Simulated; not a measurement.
# Sb3Ti2Cu, r2SCAN: a self-consistent calculation at fixed positions

Program: an electronic-structure code (development build), plane waves with its own PAW datasets. The cell is strained, with displaced atoms. It was generated, and needn't be a real material.

## Input

Lengths are in Å, energies in eV and positions fractional. Keys for the starting density, mixing and convergence are left out.

```yaml
crystal:
  lattice:
    - [3.76333, 0.019215, -0.004515]
    - [0.019215, 3.866194, -0.024683]
    - [-0.009946, -0.05438, 8.562496]
  atoms:
    - { symbol: Sb, position: [0.010077, 0.506111, 0.37016] }
    - { symbol: Sb, position: [0.513189, 0.990242, 0.621598] }
    - { symbol: Ti, position: [0.984468, 0.498864, 0.737794] }
    - { symbol: Ti, position: [0.475748, 0.991805, 0.273622] }
    - { symbol: Sb, position: [0.497961, 0.51479, 0.01301] }
    - { symbol: Cu, position: [0.978246, 0.985405, 0.004424] }
kpoints:
  mp_grid: { grid: [5, 5, 2], shift: [0.5, 0.5, 0.5] }
magnetization:
  spin_polarized: false
scf:
  occupations: { method: fermi_dirac }
  lower_state_search: "off"
hamiltonian:
  pseudopotentials: { kind: paw }
  xc: r2scan
basis:
  ecutwfc: 500
```

## Result

- Free energy: -31139.0930 eV per cell, -5189.8488 eV per atom (its zero depends on the PAW datasets)
- Energy extrapolated to zero smearing: -31139.0218 eV per cell
- Valence electrons: 88
- k-points at the start of the run: 25
- Spin: not polarised

Electrons near each atom are the smooth valence density's integral over a sphere (radii in Å: Sb 1.40, Ti 1.40, Cu 1.40). The spheres may overlap, only waves up to 11 Å⁻¹ are summed, and the values aren't ionic charges.

| Atom | Electrons |
|---|---|
| Sb 1 | 13.23 |
| Sb 2 | 13.21 |
| Ti 3 | 10.67 |
| Ti 4 | 10.80 |
| Sb 5 | 13.25 |
| Cu 6 | 18.56 |

Long-wave Fourier components of the smooth valence density, as its integral over the cell times exp(-iG·r), in electrons:

| h k l | d, Å | Re | Im |
|---|---|---|---|
| 0 0 1 | 8.562 | 10.1 | -2.05 |
| 0 0 2 | 4.281 | 9.67 | -1.48 |
| 0 1 0 | 3.866 | 5.38 | 3.93 |
| 1 0 0 | 3.763 | 5.30 | 1.77 |
| 0 1 -1 | 3.540 | 4.12 | 3.11 |
| 0 1 1 | 3.507 | 5.04 | 0.09 |
| 1 0 -1 | 3.448 | 9.34 | -0.19 |
| 1 0 1 | 3.442 | 3.38 | 4.06 |
| 0 1 -2 | 2.887 | 6.63 | 15.2 |
| 0 0 3 | 2.854 | 39.3 | -2.81 |
| 0 1 2 | 2.851 | 7.20 | -11.5 |
| 1 0 -2 | 2.830 | 2.81 | -12.1 |
| 1 0 2 | 2.823 | 6.36 | 16.6 |
| 1 1 0 | 2.710 | -7.61 | 1.44 |

This state isn't known to be the ground state.
